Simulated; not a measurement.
# NaAg2S4Sb, r2SCAN: a self-consistent calculation at fixed positions

Program: an electronic-structure code (development build), plane waves with its own PAW datasets. The cell is a known structure type with other elements put in, at an estimated volume. It was generated, and needn't be a real material.

## Input

Lengths are in Å, energies in eV and positions fractional. Keys for the starting density, mixing and convergence are left out.

```yaml
crystal:
  lattice:
    - [-3.38128, 3.38128, 4.14337]
    - [3.38128, -3.38128, 4.14337]
    - [3.38128, 3.38128, -4.14337]
  atoms:
    - { symbol: Na, position: [0.0, 0.0, 0.0] }
    - { symbol: Ag, position: [0.75, 0.25, 0.5] }
    - { symbol: Ag, position: [0.25, 0.75, 0.5] }
    - { symbol: S, position: [0.857, 0.459, 0.0] }
    - { symbol: S, position: [0.541, 0.541, 0.398] }
    - { symbol: S, position: [0.459, 0.857, 0.0] }
    - { symbol: S, position: [0.143, 0.143, 0.602] }
    - { symbol: Sb, position: [0.5, 0.5, 0.0] }
kpoints:
  mp_grid: { grid: [4, 4, 4], shift: [0.0, 0.0, 0.0] }
magnetization:
  spin_polarized: false
scf:
  occupations: { method: gaussian, width: 0.0344 }
  lower_state_search: "off"
hamiltonian:
  pseudopotentials: { kind: paw }
  xc: r2scan
basis:
  ecutwfc: 500
```

## Result

- Free energy: -26822.1120 eV per cell, -3352.7640 eV per atom (its zero depends on the PAW datasets)
- Energy extrapolated to zero smearing: -26822.1120 eV per cell
- Valence electrons: 86
- k-points at the start of the run: 13
- Spin: not polarised

Electrons near each atom are the smooth valence density's integral over a sphere (radii in Å: Na 1.40, Ag 1.40, S 1.32, Sb 1.40). The spheres may overlap, only waves up to 11 Å⁻¹ are summed, and the values aren't ionic charges.

| Atom | Electrons |
|---|---|
| Na 1 | 8.10 |
| Ag 2 | 18.04 |
| Ag 3 | 18.04 |
| S 4 | 5.42 |
| S 5 | 5.42 |
| S 6 | 5.42 |
| S 7 | 5.42 |
| Sb 8 | 13.40 |

Long-wave Fourier components of the smooth valence density, as its integral over the cell times exp(-iG·r), in electrons:

| h k l | d, Å | Re | Im |
|---|---|---|---|
| 0 1 -1 | 5.239 | -7.41 | 0.00 |
| 0 1 0 | 5.239 | -7.41 | 0.00 |
| 1 0 0 | 5.239 | -7.41 | 0.00 |
| 1 0 -1 | 5.239 | -7.41 | 0.00 |
| 0 0 1 | 4.782 | -10.9 | 0.00 |
| 1 -1 0 | 4.782 | -10.9 | 0.00 |
| 1 1 -1 | 4.143 | -18.3 | 0.00 |
| 1 -1 1 | 3.381 | 33.7 | 0.00 |
| 1 -1 -1 | 3.381 | 33.7 | 0.00 |
| 0 2 -1 | 3.131 | 41.4 | 9.37 |
| 1 1 0 | 3.131 | 41.4 | -9.37 |
| 1 1 -2 | 3.131 | 41.4 | -9.37 |
| 2 0 -1 | 3.131 | 41.4 | 9.37 |
| 0 1 1 | 2.841 | -0.60 | 4.72 |

This state isn't known to be the ground state.
